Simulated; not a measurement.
# As4S7Li4, PBE: a self-consistent calculation at fixed positions

Program: an electronic-structure code (development build), plane waves with its own PAW datasets. The cell is a crystal's, with a point defect. It was generated, and needn't be a real material. It carries a charge of -1 e.

## Input

Lengths are in Å, energies in eV and positions fractional. Keys for the starting density, mixing and convergence are left out.

```yaml
crystal:
  lattice:
    - [3.830631, 2.855501, 5.140369]
    - [5.933838, -2.715031, -0.073045]
    - [2.078065, 5.233847, -4.85882]
  atoms:
    - { symbol: As, position: [0.439532, 0.113923, 0.11146] }
    - { symbol: As, position: [0.956408, 0.617876, 0.632774] }
    - { symbol: As, position: [0.414224, 0.155508, 0.570622] }
    - { symbol: As, position: [0.937809, 0.642997, 0.080424] }
    - { symbol: S, position: [0.131345, 0.367123, 0.411382] }
    - { symbol: S, position: [0.643374, 0.861957, 0.888922] }
    - { symbol: S, position: [0.080955, 0.391029, 0.851966] }
    - { symbol: S, position: [0.593569, 0.886976, 0.354162] }
    - { symbol: S, position: [0.116797, 0.853878, 0.64176] }
    - { symbol: S, position: [0.655667, 0.325258, 0.151836] }
    - { symbol: S, position: [0.11221, 0.886808, 0.126431] }
    - { symbol: Li, position: [0.370512, 0.630412, 0.372749] }
    - { symbol: Li, position: [0.870102, 0.137471, 0.876986] }
    - { symbol: Li, position: [0.370887, 0.61241, 0.874524] }
    - { symbol: Li, position: [0.88608, 0.130814, 0.369396] }
kpoints:
  mp_grid: { grid: [3, 3, 3], shift: [0.0, 0.5, 0.0] }
magnetization:
  spin_polarized: true
scf:
  occupations: { method: fermi_dirac }
hamiltonian:
  pseudopotentials: { kind: paw }
  xc: pbe
total_charge: -1
basis:
  ecutwfc: 420
```

## Result

- Free energy: -26559.0346 eV per cell, -1770.6023 eV per atom (its zero depends on the PAW datasets)
- Energy extrapolated to zero smearing: -26558.9724 eV per cell
- Valence electrons: 115
- k-points at the start of the run: 14
- Spin: collinear, with every site's spin moment under 0.01 μB

Electrons near each atom are the smooth valence density's integral over a sphere (radii in Å: As 1.40, S 1.32, Li 1.40). The spheres may overlap, only waves up to 11 Å⁻¹ are summed, and the values aren't ionic charges.

| Atom | Electrons |
|---|---|
| As 1 | 13.92 |
| As 2 | 14.31 |
| As 3 | 13.94 |
| As 4 | 13.95 |
| S 5 | 5.37 |
| S 6 | 5.25 |
| S 7 | 5.46 |
| S 8 | 5.30 |
| S 9 | 5.40 |
| S 10 | 5.32 |
| S 11 | 5.32 |
| Li 12 | 2.48 |
| Li 13 | 2.58 |
| Li 14 | 2.42 |
| Li 15 | 2.67 |

Long-wave Fourier components of the smooth valence density, as the integral over the cell of the density times exp(-iG·r), in electrons:

| h k l | d, Å | Re | Im |
|---|---|---|---|
| 0 0 1 | 7.430 | 3.88 | -2.93 |
| 1 0 0 | 6.648 | 6.80 | -5.24 |
| 0 1 0 | 6.184 | 3.61 | 2.32 |
| 1 1 0 | 5.480 | -41.8 | 21.9 |
| 1 0 -1 | 5.034 | -0.98 | -1.78 |
| 1 0 1 | 4.879 | 4.20 | 19.8 |
| 0 1 -1 | 4.800 | 5.75 | 12.0 |
| 0 1 1 | 4.708 | -5.17 | -1.54 |
| 1 1 -1 | 4.504 | 3.78 | 4.11 |
| 1 1 1 | 4.322 | 1.29 | -4.19 |
| 1 -1 0 | 3.945 | -18.2 | -30.9 |
| 0 0 2 | 3.715 | 12.0 | -29.4 |
| 1 -1 -1 | 3.493 | -0.51 | -3.40 |
| 1 -1 1 | 3.476 | -4.29 | -1.67 |

This state isn't known to be the ground state.
